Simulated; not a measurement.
# B4Ag2, a composed functional: a self-consistent calculation at fixed positions

Program: an electronic-structure code (development build), plane waves with its own PAW datasets. The cell is strained, with displaced atoms. It was generated, and needn't be a real material.

## Input

Lengths are in Å, energies in eV and positions fractional. Keys for the starting density, mixing and convergence are left out.

```yaml
crystal:
  lattice:
    - [3.082567, 0.017371, -3.252791]
    - [-1.562095, 2.71026, -0.033199]
    - [3.105961, -0.051927, 3.274452]
  atoms:
    - { symbol: B, position: [0.389654, 0.653743, 0.903811] }
    - { symbol: B, position: [0.937043, 0.697743, 0.41594] }
    - { symbol: B, position: [0.063973, 0.341589, 0.599402] }
    - { symbol: B, position: [0.577343, 0.303753, 0.059132] }
    - { symbol: Ag, position: [0.963502, 0.008706, 0.006433] }
    - { symbol: Ag, position: [0.495174, 0.996371, 0.512593] }
kpoints:
  mp_grid: { grid: [4, 7, 4], shift: [0.5, 0.5, 0.5] }
magnetization:
  spin_polarized: false
scf:
  occupations: { method: fermi_dirac }
  lower_state_search: "off"
hamiltonian:
  pseudopotentials: { kind: paw }
  xc: { exchange: r2scan, correlation: pbesol }
basis:
  ecutwfc: 500
```

## Result

- Free energy: -15848.5406 eV per cell, -2641.4234 eV per atom (its zero depends on the PAW datasets)
- Energy extrapolated to zero smearing: -15848.5053 eV per cell
- Valence electrons: 50
- k-points at the start of the run: 56
- Spin: not polarised

Electrons near each atom are the smooth valence density's integral over a sphere (radii in Å: B 1.15, Ag 1.40). The spheres may overlap, only waves up to 11 Å⁻¹ are summed, and the values aren't ionic charges.

| Atom | Electrons |
|---|---|
| B 1 | 3.32 |
| B 2 | 3.23 |
| B 3 | 3.38 |
| B 4 | 3.21 |
| Ag 5 | 18.53 |
| Ag 6 | 18.47 |

Long-wave Fourier components of the smooth valence density, as its integral over the cell times exp(-iG·r), in electrons:

| h k l | d, Å | Re | Im |
|---|---|---|---|
| 1 0 0 | 4.144 | 0.00 | 2.59 |
| 0 0 1 | 4.126 | 0.19 | 1.18 |
| 1 0 -1 | 3.263 | 19.6 | 4.91 |
| 0 1 -1 | 2.845 | -0.20 | -1.36 |
| 1 -1 0 | 2.797 | -0.90 | 3.30 |
| 0 1 0 | 2.701 | 21.2 | -0.40 |
| 1 -1 1 | 2.698 | 20.3 | 1.76 |
| 1 0 1 | 2.672 | 20.5 | 1.44 |
| 1 1 -1 | 2.102 | 18.7 | 3.17 |
| 0 1 -2 | 2.096 | 19.2 | 1.76 |
| 2 0 0 | 2.072 | 18.0 | 4.53 |
| 0 0 2 | 2.063 | 18.5 | -2.00 |
| 2 -1 0 | 2.063 | 17.6 | 4.77 |
| 1 -1 -1 | 2.060 | 18.1 | 3.62 |

This state isn't known to be the ground state.
